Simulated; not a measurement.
# CdZnC2O6, r2SCAN: a self-consistent calculation at fixed positions

Program: an electronic-structure code (development build), plane waves with its own PAW datasets. The cell is a known structure type with other elements put in, then strained and with its atoms displaced. It was generated, and needn't be a real material.

## Input

Lengths are in Å, energies in eV and positions fractional. Keys for the starting density, mixing and convergence are left out.

```yaml
crystal:
  lattice:
    - [2.374911, 4.127599, -0.01684]
    - [-2.411789, 4.148891, 0.004251]
    - [-0.010726, -2.766762, 5.192171]
  atoms:
    - { symbol: Cd, position: [0.00617, 0.008093, 0.016749] }
    - { symbol: Zn, position: [0.510622, 0.487212, 0.496442] }
    - { symbol: C, position: [0.236912, 0.249591, 0.736992] }
    - { symbol: C, position: [0.767456, 0.75362, 0.265593] }
    - { symbol: O, position: [0.743805, 0.7671, 0.820159] }
    - { symbol: O, position: [0.308684, 0.767356, 0.837385] }
    - { symbol: O, position: [0.769762, 0.301287, 0.849429] }
    - { symbol: O, position: [0.240622, 0.236653, 0.167731] }
    - { symbol: O, position: [0.692783, 0.237292, 0.161935] }
    - { symbol: O, position: [0.2342, 0.688167, 0.15617] }
kpoints:
  mp_grid: { grid: [5, 5, 4], shift: [0.0, 0.5, 0.5] }
magnetization:
  spin_polarized: false
scf:
  occupations: { method: fermi_dirac }
  lower_state_search: "off"
hamiltonian:
  pseudopotentials: { kind: paw }
  xc: r2scan
basis:
  ecutwfc: 500
```

## Result

- Free energy: -15467.1669 eV per cell, -1546.7167 eV per atom (its zero depends on the PAW datasets)
- Energy extrapolated to zero smearing: -15467.0968 eV per cell
- Valence electrons: 76
- k-points at the start of the run: 50
- Spin: not polarised

Electrons near each atom are the smooth valence density's integral over a sphere (radii in Å: Cd 1.40, Zn 1.40, C 1.06, O 0.95). The spheres may overlap, only waves up to 11 Å⁻¹ are summed, and the values aren't ionic charges.

| Atom | Electrons |
|---|---|
| Cd 1 | 22.91 |
| Zn 2 | 11.19 |
| C 3 | 2.76 |
| C 4 | 2.77 |
| O 5 | 5.60 |
| O 6 | 5.64 |
| O 7 | 5.74 |
| O 8 | 5.76 |
| O 9 | 5.77 |
| O 10 | 5.75 |

Long-wave Fourier components of the smooth valence density, as its integral over the cell times exp(-iG·r), in electrons:

| h k l | d, Å | Re | Im |
|---|---|---|---|
| 0 0 1 | 5.188 | 23.0 | -1.90 |
| 0 1 0 | 4.025 | 4.43 | -1.68 |
| 1 1 -1 | 4.002 | 4.51 | 0.36 |
| 1 0 0 | 3.981 | 4.07 | 0.06 |
| 1 0 -1 | 3.660 | 26.7 | 0.38 |
| 0 1 -1 | 3.659 | 27.4 | 0.25 |
| 1 1 0 | 3.649 | 26.7 | -1.43 |
| 0 1 1 | 2.850 | 15.2 | -1.25 |
| 1 1 -2 | 2.839 | 16.8 | 0.82 |
| 1 0 1 | 2.818 | 15.4 | -2.70 |
| 0 0 2 | 2.594 | 5.12 | -2.37 |
| 1 0 -2 | 2.496 | 11.9 | 2.84 |
| 0 1 -2 | 2.485 | 10.6 | 0.58 |
| 1 1 1 | 2.484 | 13.2 | -2.91 |

This state isn't known to be the ground state.
